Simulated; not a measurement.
# Pt7Cu, PBE: a self-consistent calculation at fixed positions

Program: an electronic-structure code (development build), plane waves with its own PAW datasets. The cell is strained, with displaced atoms. It was generated, and needn't be a real material.

## Input

Lengths are in Å, energies in eV and positions fractional. Keys for the starting density, mixing and convergence are left out.

```yaml
crystal:
  lattice:
    - [-0.046883, 3.897318, 3.986796]
    - [3.904108, 0.006485, 3.933429]
    - [3.917568, 3.85741, -0.006974]
  atoms:
    - { symbol: Pt, position: [0.580456, 0.487375, 0.495977] }
    - { symbol: Pt, position: [0.516983, 0.979005, 0.998565] }
    - { symbol: Pt, position: [0.505686, 0.022257, 0.547205] }
    - { symbol: Pt, position: [0.012472, 0.526846, 0.463841] }
    - { symbol: Pt, position: [0.030473, 0.518809, 0.968698] }
    - { symbol: Pt, position: [0.452626, 0.518775, 0.98323] }
    - { symbol: Pt, position: [0.013689, 0.020978, 0.447106] }
    - { symbol: Cu, position: [0.021111, 0.980613, 0.982547] }
kpoints:
  mp_grid: { grid: [4, 4, 4], shift: [0.0, 0.5, 0.5] }
magnetization:
  spin_polarized: false
scf:
  occupations: { method: fermi_dirac }
  lower_state_search: "off"
hamiltonian:
  pseudopotentials: { kind: paw }
  xc: pbe
basis:
  ecutwfc: 420
```

## Result

- Free energy: -94283.9963 eV per cell, -11785.4995 eV per atom (its zero depends on the PAW datasets)
- Energy extrapolated to zero smearing: -94283.8248 eV per cell
- Valence electrons: 145
- k-points at the start of the run: 32
- Spin: not polarised

Electrons near each atom are the smooth valence density's integral over a sphere (radii in Å: Pt 1.40, Cu 1.40). The spheres may overlap, only waves up to 11 Å⁻¹ are summed, and the values aren't ionic charges.

| Atom | Electrons |
|---|---|
| Pt 1 | 17.26 |
| Pt 2 | 17.15 |
| Pt 3 | 17.19 |
| Pt 4 | 17.18 |
| Pt 5 | 17.20 |
| Pt 6 | 17.28 |
| Pt 7 | 17.12 |
| Cu 8 | 18.75 |

Long-wave Fourier components of the smooth valence density, as its integral over the cell times exp(-iG·r), in electrons:

| h k l | d, Å | Re | Im |
|---|---|---|---|
| 1 0 0 | 4.584 | 4.50 | -2.53 |
| 0 0 1 | 4.522 | 3.84 | 2.18 |
| 1 1 1 | 4.512 | 1.64 | 3.93 |
| 0 1 0 | 4.503 | 2.50 | 4.66 |
| 1 1 0 | 3.963 | 2.39 | 3.13 |
| 0 1 1 | 3.934 | 3.75 | 9.81 |
| 1 0 1 | 3.874 | 2.37 | -19.7 |
| 1 0 -1 | 2.813 | 2.62 | -3.35 |
| 2 1 1 | 2.787 | 3.44 | -8.04 |
| 1 -1 0 | 2.772 | 1.41 | -3.41 |
| 1 2 1 | 2.771 | 1.49 | -9.45 |
| 0 1 -1 | 2.754 | 5.07 | 6.29 |
| 1 1 2 | 2.749 | 4.33 | 10.9 |
| 2 1 0 | 2.403 | 9.57 | 2.84 |

This state isn't known to be the ground state.
